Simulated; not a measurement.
# KRhF3, PBE: a self-consistent calculation at fixed positions

Program: an electronic-structure code (development build), plane waves with its own PAW datasets. The cell is a known structure type with other elements put in, then strained and with its atoms displaced. It was generated, and needn't be a real material.

## Input

Lengths are in Å, energies in eV and positions fractional. Keys for the starting density, mixing and convergence are left out.

```yaml
crystal:
  lattice:
    - [3.952626, -0.000219, -0.001045]
    - [-0.000219, 3.95157, -0.000887]
    - [-0.001045, -0.000887, 3.952182]
  atoms:
    - { symbol: K, position: [0.471281, 0.496867, 0.509694] }
    - { symbol: Rh, position: [0.007749, 0.069378, 0.027415] }
    - { symbol: F, position: [0.44593, 0.980725, 0.995771] }
    - { symbol: F, position: [0.985296, 0.497102, 0.958476] }
    - { symbol: F, position: [0.997549, 0.99488, 0.502607] }
kpoints:
  mp_grid: { grid: [5, 5, 5], shift: [0.0, 0.0, 0.0] }
magnetization:
  spin_polarized: false
scf:
  occupations: { method: fermi_dirac }
  lower_state_search: "off"
hamiltonian:
  pseudopotentials: { kind: paw }
  xc: pbe
basis:
  ecutwfc: 420
```

## Result

- Free energy: -10363.0469 eV per cell, -2072.6094 eV per atom (its zero depends on the PAW datasets)
- Energy extrapolated to zero smearing: -10363.0280 eV per cell
- Valence electrons: 47
- k-points at the start of the run: 63
- Spin: not polarised

Electrons near each atom are the smooth valence density's integral over a sphere (radii in Å: K 1.40, Rh 1.40, F 0.96). The spheres may overlap, only waves up to 11 Å⁻¹ are summed, and the values aren't ionic charges.

| Atom | Electrons |
|---|---|
| K 1 | 7.89 |
| Rh 2 | 17.62 |
| F 3 | 6.85 |
| F 4 | 6.91 |
| F 5 | 6.79 |

Long-wave Fourier components of the smooth valence density, as its integral over the cell times exp(-iG·r), in electrons:

| h k l | d, Å | Re | Im |
|---|---|---|---|
| 1 0 0 | 3.953 | 13.1 | -3.08 |
| 0 0 1 | 3.952 | 12.3 | 0.04 |
| 0 1 0 | 3.952 | 11.5 | -4.67 |
| 1 0 -1 | 2.796 | 9.52 | -0.28 |
| 0 1 -1 | 2.795 | 9.38 | -0.73 |
| 1 -1 0 | 2.795 | 8.92 | 2.99 |
| 1 1 0 | 2.794 | 8.81 | -6.40 |
| 1 0 1 | 2.794 | 9.25 | -1.68 |
| 0 1 1 | 2.794 | 7.81 | -6.69 |
| 1 1 -1 | 2.282 | -8.91 | -4.99 |
| 1 -1 -1 | 2.282 | -10.1 | 3.56 |
| 1 -1 1 | 2.282 | -8.82 | -1.06 |
| 1 1 1 | 2.281 | -10.0 | -9.37 |
| 2 0 0 | 1.976 | 20.1 | 3.70 |

This state isn't known to be the ground state.
